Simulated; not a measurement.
# Br6Ir2, PBEsol: a self-consistent calculation at fixed positions

Program: an electronic-structure code (development build), plane waves with its own PAW datasets. The cell is a known structure type with other elements put in, at an estimated volume. It was generated, and needn't be a real material.

## Input

Lengths are in Å, energies in eV and positions fractional. Keys for the starting density, mixing and convergence are left out.

```yaml
crystal:
  lattice:
    - [3.341816, 5.763168, 0.0]
    - [3.341816, -5.763168, 0.0]
    - [2.39876, 0.0, -7.17414]
  atoms:
    - { symbol: Br, position: [0.7416, 0.7416, 0.7428] }
    - { symbol: Br, position: [0.2584, 0.2584, 0.2572] }
    - { symbol: Br, position: [0.42083, 0.10837, 0.7701] }
    - { symbol: Br, position: [0.89163, 0.57917, 0.2299] }
    - { symbol: Br, position: [0.57917, 0.89163, 0.2299] }
    - { symbol: Br, position: [0.10837, 0.42083, 0.7701] }
    - { symbol: Ir, position: [0.4523, 0.4523, 0.6622] }
    - { symbol: Ir, position: [0.5477, 0.5477, 0.3378] }
kpoints:
  mp_grid: { grid: [3, 3, 3], shift: [0.0, 0.0, 0.0] }
magnetization:
  spin_polarized: false
scf:
  occupations: { method: fermi_dirac }
  lower_state_search: "off"
hamiltonian:
  pseudopotentials: { kind: paw }
  xc: pbesol
basis:
  ecutwfc: 420
```

## Result

- Free energy: -40013.8689 eV per cell, -5001.7336 eV per atom (its zero depends on the PAW datasets)
- Energy extrapolated to zero smearing: -40013.7152 eV per cell
- Valence electrons: 76
- k-points at the start of the run: 10
- Spin: not polarised

Electrons near each atom are the smooth valence density's integral over a sphere (radii in Å: Br 1.40, Ir 1.40). The spheres may overlap, only waves up to 11 Å⁻¹ are summed, and the values aren't ionic charges.

| Atom | Electrons |
|---|---|
| Br 1 | 6.26 |
| Br 2 | 6.26 |
| Br 3 | 6.26 |
| Br 4 | 6.26 |
| Br 5 | 6.26 |
| Br 6 | 6.26 |
| Ir 7 | 16.60 |
| Ir 8 | 16.60 |

Long-wave Fourier components of the smooth valence density, as its integral over the cell times exp(-iG·r), in electrons:

| h k l | d, Å | Re | Im |
|---|---|---|---|
| 0 0 1 | 7.174 | -13.6 | 0.00 |
| 1 -1 0 | 5.763 | 31.3 | 0.00 |
| 0 1 0 | 5.554 | -28.8 | 0.00 |
| 1 0 0 | 5.554 | -28.8 | 0.00 |
| 0 1 1 | 5.137 | 21.7 | 0.00 |
| 1 0 1 | 5.137 | 21.7 | 0.00 |
| 1 -1 1 | 4.493 | -15.0 | 0.00 |
| 1 -1 -1 | 4.493 | -15.0 | 0.00 |
| 0 1 -1 | 3.899 | 5.11 | 0.00 |
| 1 0 -1 | 3.899 | 5.11 | 0.00 |
| 0 0 2 | 3.587 | -31.8 | 0.00 |
| 0 1 2 | 3.487 | 7.44 | 0.00 |
| 1 0 2 | 3.487 | 7.44 | 0.00 |
| 1 1 1 | 3.313 | -22.8 | 0.00 |

This state isn't known to be the ground state.
